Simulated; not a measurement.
# KAg2AsCd4, PBE: a self-consistent calculation at fixed positions

Program: an electronic-structure code (development build), plane waves with its own PAW datasets. The cell is a crystal's, with a point defect. It was generated, and needn't be a real material.

## Input

Lengths are in Å, energies in eV and positions fractional. Keys for the starting density, mixing and convergence are left out.

```yaml
crystal:
  lattice:
    - [-3.449854, 3.617865, 4.20354]
    - [3.454969, -3.471583, 4.088677]
    - [3.447742, 3.469472, -4.084515]
  atoms:
    - { symbol: K, position: [0.482617, 0.494879, 0.999709] }
    - { symbol: Ag, position: [0.745754, 0.253161, 0.487349] }
    - { symbol: Ag, position: [0.267592, 0.737792, 0.513398] }
    - { symbol: As, position: [0.00266, 0.013589, 0.008955] }
    - { symbol: Cd, position: [0.331602, 0.29805, 0.354108] }
    - { symbol: Cd, position: [0.689279, 0.047773, 0.014648] }
    - { symbol: Cd, position: [0.944605, 0.963894, 0.623278] }
    - { symbol: Cd, position: [0.039271, 0.696296, 0.000525] }
kpoints:
  mp_grid: { grid: [4, 4, 4], shift: [0.0, 0.0, 0.0] }
magnetization:
  spin_polarized: false
scf:
  occupations: { method: fermi_dirac, width: 0.1324 }
  lower_state_search: "off"
hamiltonian:
  pseudopotentials: { kind: paw }
  xc: pbe
basis:
  ecutwfc: 420
```

## Result

- Free energy: -54584.7471 eV per cell, -6823.0934 eV per atom (its zero depends on the PAW datasets)
- Energy extrapolated to zero smearing: -54584.6459 eV per cell
- Valence electrons: 142
- k-points at the start of the run: 36
- Spin: not polarised

Electrons near each atom are the smooth valence density's integral over a sphere (radii in Å: K 1.40, Ag 1.40, As 1.40, Cd 1.40). The spheres may overlap, only waves up to 11 Å⁻¹ are summed, and the values aren't ionic charges.

| Atom | Electrons |
|---|---|
| K 1 | 7.85 |
| Ag 2 | 18.14 |
| Ag 3 | 18.01 |
| As 4 | 15.85 |
| Cd 5 | 19.19 |
| Cd 6 | 19.15 |
| Cd 7 | 18.99 |
| Cd 8 | 19.15 |

Long-wave Fourier components of the smooth valence density, as its integral over the cell times exp(-iG·r), in electrons:

| h k l | d, Å | Re | Im |
|---|---|---|---|
| 1 0 0 | 5.479 | 22.0 | 1.78 |
| 0 1 0 | 5.307 | 26.8 | -2.80 |
| 1 0 -1 | 5.301 | 24.0 | -2.17 |
| 0 1 -1 | 5.296 | 28.3 | 3.66 |
| 1 -1 0 | 4.945 | 0.91 | 1.20 |
| 0 0 1 | 4.942 | -1.22 | -3.84 |
| 1 1 -1 | 4.144 | -22.5 | 0.94 |
| 1 -1 1 | 3.542 | 4.78 | -2.03 |
| 1 -1 -1 | 3.451 | 10.4 | -0.07 |
| 1 1 0 | 3.215 | 42.0 | 45.1 |
| 2 0 -1 | 3.213 | 38.8 | -45.0 |
| 0 2 -1 | 3.141 | 38.6 | -41.6 |
| 1 1 -2 | 3.137 | 41.3 | 46.0 |
| 2 -1 0 | 2.976 | -3.47 | -25.5 |

This state isn't known to be the ground state.
